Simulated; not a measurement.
# Si2Ho, r2SCAN: a self-consistent calculation at fixed positions

Program: an electronic-structure code (development build), plane waves with its own PAW datasets. The cell is a known structure type with other elements put in, at an estimated volume. It was generated, and needn't be a real material.

## Input

Lengths are in Å, energies in eV and positions fractional. Keys for the starting density, mixing and convergence are left out.

```yaml
crystal:
  lattice:
    - [3.768256, 0.0, 0.0]
    - [-1.884128, 3.263406, 0.0]
    - [0.0, 0.0, 4.379263]
  atoms:
    - { symbol: Si, position: [0.3333, 0.6667, 0.5] }
    - { symbol: Si, position: [0.6666, 0.3333, 0.5] }
    - { symbol: Ho, position: [0.0, 0.0, 0.0] }
kpoints:
  mp_grid: { grid: [6, 6, 4], shift: [0.0, 0.0, 0.5] }
magnetization:
  spin_polarized: false
scf:
  occupations: { method: fermi_dirac }
  lower_state_search: standard
hamiltonian:
  pseudopotentials: { kind: paw }
  xc: r2scan
basis:
  ecutwfc: 500
```

## Result

- Free energy: -12607.4688 eV per cell, -4202.4896 eV per atom (its zero depends on the PAW datasets)
- Energy extrapolated to zero smearing: -12607.2973 eV per cell
- Valence electrons: 29
- k-points at the start of the run: 72 (the crystal's symmetry wasn't imposed)
- Spin: not polarised

Electrons near each atom are the smooth valence density's integral over a sphere (radii in Å: Si 1.40, Ho 1.40). The spheres may overlap, only waves up to 11 Å⁻¹ are summed, and the values aren't ionic charges.

| Atom | Electrons |
|---|---|
| Si 1 | 4.01 |
| Si 2 | 4.01 |
| Ho 3 | 19.00 |

Long-wave Fourier components of the smooth valence density, as its integral over the cell times exp(-iG·r), in electrons:

| h k l | d, Å | Re | Im |
|---|---|---|---|
| 0 0 1 | 4.379 | 12.2 | 0.00 |
| 0 1 0 | 3.263 | 12.9 | 0.00 |
| 1 0 0 | 3.263 | 12.9 | 0.00 |
| 1 -1 0 | 3.263 | 12.9 | 0.00 |
| 0 1 1 | 2.617 | 12.9 | 0.00 |
| 0 1 -1 | 2.617 | 12.9 | 0.00 |
| 1 0 1 | 2.617 | 12.9 | 0.00 |
| 1 0 -1 | 2.617 | 12.9 | 0.00 |
| 1 -1 1 | 2.617 | 12.9 | 0.00 |
| 1 -1 -1 | 2.617 | 12.9 | 0.00 |
| 0 0 2 | 2.190 | 10.8 | 0.00 |
| 1 1 0 | 1.884 | 8.54 | 0.00 |
| 1 -2 0 | 1.884 | 8.54 | 0.00 |
| 2 -1 0 | 1.884 | 8.54 | 0.00 |

This state isn't known to be the ground state.
